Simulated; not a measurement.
# O9BaTa2Bi2, PBE: a self-consistent calculation at fixed positions

Program: an electronic-structure code (development build), plane waves with its own PAW datasets. The cell matches entry 1526608 of the Crystallography Open Database, at 1.044 times its volume per atom.

## Input

Lengths are in Å, energies in eV and positions fractional. Keys for the starting density, mixing and convergence are left out.

```yaml
crystal:
  lattice:
    - [0.0, 3.983242, 0.0]
    - [3.983242, 0.0, 0.0]
    - [1.991621, 1.991621, -12.978178]
  atoms:
    - { symbol: O, position: [0.34032, 0.34032, 0.31936] }
    - { symbol: O, position: [0.65968, 0.65968, 0.68064] }
    - { symbol: Ba, position: [0.0, 0.0, 0.0] }
    - { symbol: Ta, position: [0.412, 0.412, 0.176] }
    - { symbol: Ta, position: [0.588, 0.588, 0.824] }
    - { symbol: O, position: [0.5, 0.5, 0.0] }
    - { symbol: O, position: [0.75, 0.25, 0.5] }
    - { symbol: O, position: [0.25, 0.75, 0.5] }
    - { symbol: O, position: [0.92127, 0.42127, 0.15746] }
    - { symbol: O, position: [0.42127, 0.92127, 0.15746] }
    - { symbol: O, position: [0.07873, 0.57873, 0.84254] }
    - { symbol: O, position: [0.57873, 0.07873, 0.84254] }
    - { symbol: Bi, position: [0.20187, 0.20187, 0.59626] }
    - { symbol: Bi, position: [0.79813, 0.79813, 0.40374] }
kpoints:
  mp_grid: { grid: [5, 5, 2], shift: [0.0, 0.0, 0.5] }
magnetization:
  spin_polarized: false
scf:
  occupations: { method: fermi_dirac }
  lower_state_search: "off"
hamiltonian:
  pseudopotentials: { kind: paw }
  xc: pbe
basis:
  ecutwfc: 420
```

## Result

- Free energy: -55724.3581 eV per cell, -3980.3113 eV per atom (its zero depends on the PAW datasets)
- Energy extrapolated to zero smearing: -55724.3573 eV per cell
- Valence electrons: 120
- k-points at the start of the run: 15
- Spin: not polarised

Electrons near each atom are the smooth valence density's integral over a sphere (radii in Å: O 0.95, Ba 1.40, Ta 1.40, Bi 1.40). The spheres may overlap, only waves up to 11 Å⁻¹ are summed, and the values aren't ionic charges.

| Atom | Electrons |
|---|---|
| O 1 | 5.68 |
| O 2 | 5.68 |
| Ba 3 | 7.44 |
| Ta 4 | 11.80 |
| Ta 5 | 11.80 |
| O 6 | 5.66 |
| O 7 | 5.62 |
| O 8 | 5.62 |
| O 9 | 5.77 |
| O 10 | 5.77 |
| O 11 | 5.77 |
| O 12 | 5.77 |
| Bi 13 | 12.50 |
| Bi 14 | 12.50 |

Long-wave Fourier components of the smooth valence density, as its integral over the cell times exp(-iG·r), in electrons:

| h k l | d, Å | Re | Im |
|---|---|---|---|
| 0 0 1 | 12.978 | -0.91 | 0.00 |
| 0 0 2 | 6.489 | 4.36 | 0.00 |
| 0 0 3 | 4.326 | -22.3 | 0.00 |
| 0 1 0 | 3.937 | -13.7 | 0.00 |
| 0 1 1 | 3.937 | -13.7 | 0.00 |
| 1 0 0 | 3.937 | -13.7 | 0.00 |
| 1 0 1 | 3.937 | -13.7 | 0.00 |
| 0 1 2 | 3.618 | -3.62 | 0.00 |
| 0 1 -1 | 3.618 | -3.62 | 0.00 |
| 1 0 2 | 3.618 | -3.62 | 0.00 |
| 1 0 -1 | 3.618 | -3.62 | 0.00 |
| 0 0 4 | 3.244 | -13.0 | 0.00 |
| 0 1 3 | 3.160 | 25.2 | 0.00 |
| 0 1 -2 | 3.160 | 25.2 | 0.00 |

This state isn't known to be the ground state.
